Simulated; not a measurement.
# Au4Be4, PBE: a self-consistent calculation at fixed positions

Program: an electronic-structure code (development build), plane waves with its own PAW datasets. The cell is strained, with displaced atoms. It was generated, and needn't be a real material.

## Input

Lengths are in Å, energies in eV and positions fractional. Keys for the starting density, mixing and convergence are left out.

```yaml
crystal:
  lattice:
    - [4.65275, -0.034995, 0.009851]
    - [-0.034995, 4.636994, 0.001644]
    - [0.009851, 0.001644, 4.564598]
  atoms:
    - { symbol: Au, position: [0.146449, 0.132635, 0.248993] }
    - { symbol: Au, position: [0.376137, 0.889126, 0.689944] }
    - { symbol: Au, position: [0.643385, 0.34597, 0.853337] }
    - { symbol: Au, position: [0.82553, 0.604557, 0.355511] }
    - { symbol: Be, position: [0.808861, 0.877831, 0.857568] }
    - { symbol: Be, position: [0.608522, 0.210792, 0.358682] }
    - { symbol: Be, position: [0.290571, 0.628543, 0.161768] }
    - { symbol: Be, position: [0.153989, 0.342828, 0.658024] }
kpoints:
  mp_grid: { grid: [4, 4, 4], shift: [0.0, 0.0, 0.5] }
magnetization:
  spin_polarized: false
scf:
  occupations: { method: fermi_dirac }
  lower_state_search: "off"
hamiltonian:
  pseudopotentials: { kind: paw }
  xc: pbe
basis:
  ecutwfc: 420
```

## Result

- Free energy: -52967.3001 eV per cell, -6620.9125 eV per atom (its zero depends on the PAW datasets)
- Energy extrapolated to zero smearing: -52967.2732 eV per cell
- Valence electrons: 84
- k-points at the start of the run: 32
- Spin: not polarised

Electrons near each atom are the smooth valence density's integral over a sphere (radii in Å: Au 1.40, Be 1.31). The spheres may overlap, only waves up to 11 Å⁻¹ are summed, and the values aren't ionic charges.

| Atom | Electrons |
|---|---|
| Au 1 | 18.28 |
| Au 2 | 18.27 |
| Au 3 | 18.27 |
| Au 4 | 18.24 |
| Be 5 | 2.20 |
| Be 6 | 2.77 |
| Be 7 | 2.09 |
| Be 8 | 2.41 |

Long-wave Fourier components of the smooth valence density, as its integral over the cell times exp(-iG·r), in electrons:

| h k l | d, Å | Re | Im |
|---|---|---|---|
| 1 0 0 | 4.652 | -4.30 | 2.43 |
| 0 1 0 | 4.637 | 0.90 | -5.27 |
| 0 0 1 | 4.565 | -5.74 | -0.97 |
| 1 -1 0 | 3.309 | -1.51 | -25.6 |
| 1 0 1 | 3.265 | -5.83 | -23.1 |
| 1 1 0 | 3.260 | -2.41 | -27.6 |
| 0 1 1 | 3.254 | -4.00 | -9.49 |
| 0 1 -1 | 3.252 | 1.02 | -15.6 |
| 1 0 -1 | 3.251 | -3.60 | 27.8 |
| 1 -1 1 | 2.682 | 0.38 | -22.4 |
| 1 -1 -1 | 2.676 | 1.72 | 24.1 |
| 1 1 1 | 2.657 | 8.09 | 22.8 |
| 1 1 -1 | 2.648 | 16.9 | -8.74 |
| 2 0 0 | 2.326 | -9.72 | -1.32 |

This state isn't known to be the ground state.
